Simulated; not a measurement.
# Bi2Au4, PBE: a self-consistent calculation at fixed positions

Program: an electronic-structure code (development build), plane waves with its own PAW datasets. The cell is disordered. It was generated, and needn't be a real material.

## Input

Lengths are in Å, energies in eV and positions fractional. Keys for the starting density, mixing and convergence are left out.

```yaml
crystal:
  lattice:
    - [5.00705, 0.178351, 0.810214]
    - [0.743981, 4.925916, -1.221867]
    - [-0.184721, -0.364548, 5.421772]
  atoms:
    - { symbol: Bi, position: [0.059131, 0.122028, 0.112432] }
    - { symbol: Bi, position: [0.031087, 0.33851, 0.677199] }
    - { symbol: Au, position: [0.709099, 0.943652, 0.443205] }
    - { symbol: Au, position: [0.365443, 0.520665, 0.058757] }
    - { symbol: Au, position: [0.524678, 0.494823, 0.521254] }
    - { symbol: Au, position: [0.613695, 0.917331, 0.942996] }
kpoints:
  mp_grid: { grid: [4, 4, 4], shift: [0.0, 0.5, 0.5] }
magnetization:
  spin_polarized: false
scf:
  occupations: { method: fermi_dirac }
  lower_state_search: "off"
hamiltonian:
  pseudopotentials: { kind: paw }
  xc: pbe
basis:
  ecutwfc: 420
```

## Result

- Free energy: -77388.5425 eV per cell, -12898.0904 eV per atom (its zero depends on the PAW datasets)
- Energy extrapolated to zero smearing: -77388.5084 eV per cell
- Valence electrons: 106
- k-points at the start of the run: 32
- Spin: not polarised

Electrons near each atom are the smooth valence density's integral over a sphere (radii in Å: Bi 1.40, Au 1.40). The spheres may overlap, only waves up to 11 Å⁻¹ are summed, and the values aren't ionic charges.

| Atom | Electrons |
|---|---|
| Bi 1 | 12.97 |
| Bi 2 | 12.91 |
| Au 3 | 17.90 |
| Au 4 | 17.87 |
| Au 5 | 17.93 |
| Au 6 | 17.96 |

Long-wave Fourier components of the smooth valence density, as its integral over the cell times exp(-iG·r), in electrons:

| h k l | d, Å | Re | Im |
|---|---|---|---|
| 0 0 1 | 5.094 | 2.75 | -0.74 |
| 1 0 0 | 4.948 | -19.9 | 9.78 |
| 0 1 0 | 4.796 | -0.71 | -2.76 |
| 0 1 -1 | 4.263 | 4.94 | 9.63 |
| 1 0 1 | 3.910 | -2.02 | -16.3 |
| 1 1 0 | 3.819 | 0.11 | 5.60 |
| 1 0 -1 | 3.273 | 3.84 | -17.5 |
| 1 1 -1 | 3.260 | -9.47 | 9.78 |
| 1 -1 1 | 3.200 | -4.03 | -0.21 |
| 1 -1 0 | 3.161 | 20.7 | 42.5 |
| 0 1 1 | 3.029 | 8.63 | -2.87 |
| 1 1 1 | 2.885 | 2.99 | -10.9 |
| 0 1 -2 | 2.638 | 13.5 | -9.87 |
| 0 0 2 | 2.547 | 29.0 | -7.74 |

This state isn't known to be the ground state.
